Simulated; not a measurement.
# B2Al3Sm, a composed functional: a self-consistent calculation at fixed positions

Program: an electronic-structure code (development build), plane waves with its own PAW datasets. The cell is a known structure type with other elements put in, at an estimated volume. It was generated, and needn't be a real material.

## Input

Lengths are in Å, energies in eV and positions fractional. Keys for the starting density, mixing and convergence are left out.

```yaml
crystal:
  lattice:
    - [5.531418, 0.0, 0.0]
    - [-2.765709, 4.790352, 0.0]
    - [0.0, 0.0, 2.99452]
  atoms:
    - { symbol: B, position: [0.3333, 0.6667, 0.0] }
    - { symbol: B, position: [0.6666, 0.3333, 0.0] }
    - { symbol: Al, position: [0.5, 0.0, 0.5] }
    - { symbol: Al, position: [0.5, 0.5, 0.5] }
    - { symbol: Al, position: [0.0, 0.5, 0.5] }
    - { symbol: Sm, position: [0.0, 0.0, 0.0] }
kpoints:
  mp_grid: { grid: [4, 4, 6], shift: [0.0, 0.0, 0.5] }
magnetization:
  spin_polarized: false
scf:
  occupations: { method: gaussian, width: 0.0711 }
  lower_state_search: "off"
hamiltonian:
  pseudopotentials: { kind: paw }
  xc: { exchange: { pbe: 0.8, b88: 0.2 }, correlation: pbesol }
basis:
  ecutwfc: 420
```

## Result

- Free energy: -10190.3392 eV per cell, -1698.3899 eV per atom (its zero depends on the PAW datasets)
- Energy extrapolated to zero smearing: -10190.3055 eV per cell
- Valence electrons: 31
- k-points at the start of the run: 21
- Spin: not polarised

Electrons near each atom are the smooth valence density's integral over a sphere (radii in Å: B 1.15, Al 1.40, Sm 1.40). The spheres may overlap, only waves up to 11 Å⁻¹ are summed, and the values aren't ionic charges.

| Atom | Electrons |
|---|---|
| B 1 | 3.01 |
| B 2 | 3.01 |
| Al 3 | 2.64 |
| Al 4 | 2.63 |
| Al 5 | 2.63 |
| Sm 6 | 13.97 |

Long-wave Fourier components of the smooth valence density, as its integral over the cell times exp(-iG·r), in electrons:

| h k l | d, Å | Re | Im |
|---|---|---|---|
| 0 1 0 | 4.790 | 8.30 | 0.00 |
| 1 0 0 | 4.790 | 8.29 | 0.00 |
| 1 -1 0 | 4.790 | 8.29 | 0.00 |
| 0 0 1 | 2.994 | 9.98 | 0.00 |
| 1 1 0 | 2.766 | 10.2 | 0.00 |
| 1 -2 0 | 2.766 | 10.2 | 0.00 |
| 2 -1 0 | 2.766 | 10.2 | 0.00 |
| 0 1 1 | 2.539 | 6.25 | 0.00 |
| 0 1 -1 | 2.539 | 6.25 | 0.00 |
| 1 0 1 | 2.539 | 6.25 | 0.00 |
| 1 0 -1 | 2.539 | 6.25 | 0.00 |
| 1 -1 1 | 2.539 | 6.25 | 0.00 |
| 1 -1 -1 | 2.539 | 6.25 | 0.00 |
| 0 2 0 | 2.395 | 5.97 | 0.00 |

This state isn't known to be the ground state.
